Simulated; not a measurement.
# H2O8Tm2, BLYP: a self-consistent calculation at fixed positions

Program: an electronic-structure code (development build), plane waves with its own PAW datasets. The cell is a known structure type with other elements put in, at an estimated volume. It was generated, and needn't be a real material.

## Input

Lengths are in Å, energies in eV and positions fractional. Keys for the starting density, mixing and convergence are left out.

```yaml
crystal:
  lattice:
    - [-3.412228, 3.412228, 3.022259]
    - [3.412228, -3.412228, 3.022259]
    - [3.412228, 3.412228, -3.022259]
  atoms:
    - { symbol: H, position: [0.5, 0.5, 0.0] }
    - { symbol: H, position: [0.25, 0.75, 0.5] }
    - { symbol: O, position: [0.54, 0.35, 0.19] }
    - { symbol: O, position: [0.1, 0.41, 0.31] }
    - { symbol: O, position: [0.16, 0.35, 0.81] }
    - { symbol: O, position: [0.1, 0.79, 0.69] }
    - { symbol: O, position: [0.21, 0.9, 0.31] }
    - { symbol: O, position: [0.65, 0.46, 0.81] }
    - { symbol: O, position: [0.59, 0.9, 0.69] }
    - { symbol: O, position: [0.65, 0.84, 0.19] }
    - { symbol: Tm, position: [0.0, 0.0, 0.0] }
    - { symbol: Tm, position: [0.75, 0.25, 0.5] }
kpoints:
  mp_grid: { grid: [4, 4, 4], shift: [0.0, 0.0, 0.0] }
magnetization:
  spin_polarized: false
scf:
  occupations: { method: fermi_dirac, width: 0.1291 }
  lower_state_search: "off"
hamiltonian:
  pseudopotentials: { kind: paw }
  xc: blyp
basis:
  ecutwfc: 420
```

## Result

- Free energy: -30441.4773 eV per cell, -2536.7898 eV per atom (its zero depends on the PAW datasets)
- Energy extrapolated to zero smearing: -30440.7094 eV per cell
- Valence electrons: 96
- k-points at the start of the run: 13
- Spin: not polarised

Electrons near each atom are the smooth valence density's integral over a sphere (radii in Å: H 0.66, O 0.95, Tm 1.40). The spheres may overlap, only waves up to 11 Å⁻¹ are summed, and the values aren't ionic charges.

| Atom | Electrons |
|---|---|
| H 1 | 0.45 |
| H 2 | 0.45 |
| O 3 | 5.39 |
| O 4 | 5.39 |
| O 5 | 5.39 |
| O 6 | 5.39 |
| O 7 | 5.39 |
| O 8 | 5.39 |
| O 9 | 5.39 |
| O 10 | 5.39 |
| Tm 11 | 20.92 |
| Tm 12 | 20.92 |

Long-wave Fourier components of the smooth valence density, as its integral over the cell times exp(-iG·r), in electrons:

| h k l | d, Å | Re | Im |
|---|---|---|---|
| 0 1 0 | 4.525 | 15.0 | -15.0 |
| 0 1 -1 | 4.525 | 15.0 | 15.0 |
| 1 0 0 | 4.525 | 15.0 | 15.0 |
| 1 0 -1 | 4.525 | 15.0 | -15.0 |
| 1 -1 -1 | 3.412 | 39.5 | 0.00 |
| 1 -1 1 | 3.412 | 39.5 | 0.00 |
| 0 1 1 | 2.724 | 8.85 | 8.85 |
| 0 1 -2 | 2.724 | 8.85 | -8.85 |
| 1 0 1 | 2.724 | 8.85 | -8.85 |
| 1 0 -2 | 2.724 | 8.85 | 8.85 |
| 1 -2 0 | 2.724 | 8.85 | -8.85 |
| 1 -2 1 | 2.724 | 8.85 | 8.85 |
| 2 -1 0 | 2.724 | 8.85 | -8.85 |
| 2 -1 -1 | 2.724 | 8.85 | 8.85 |

This state isn't known to be the ground state.
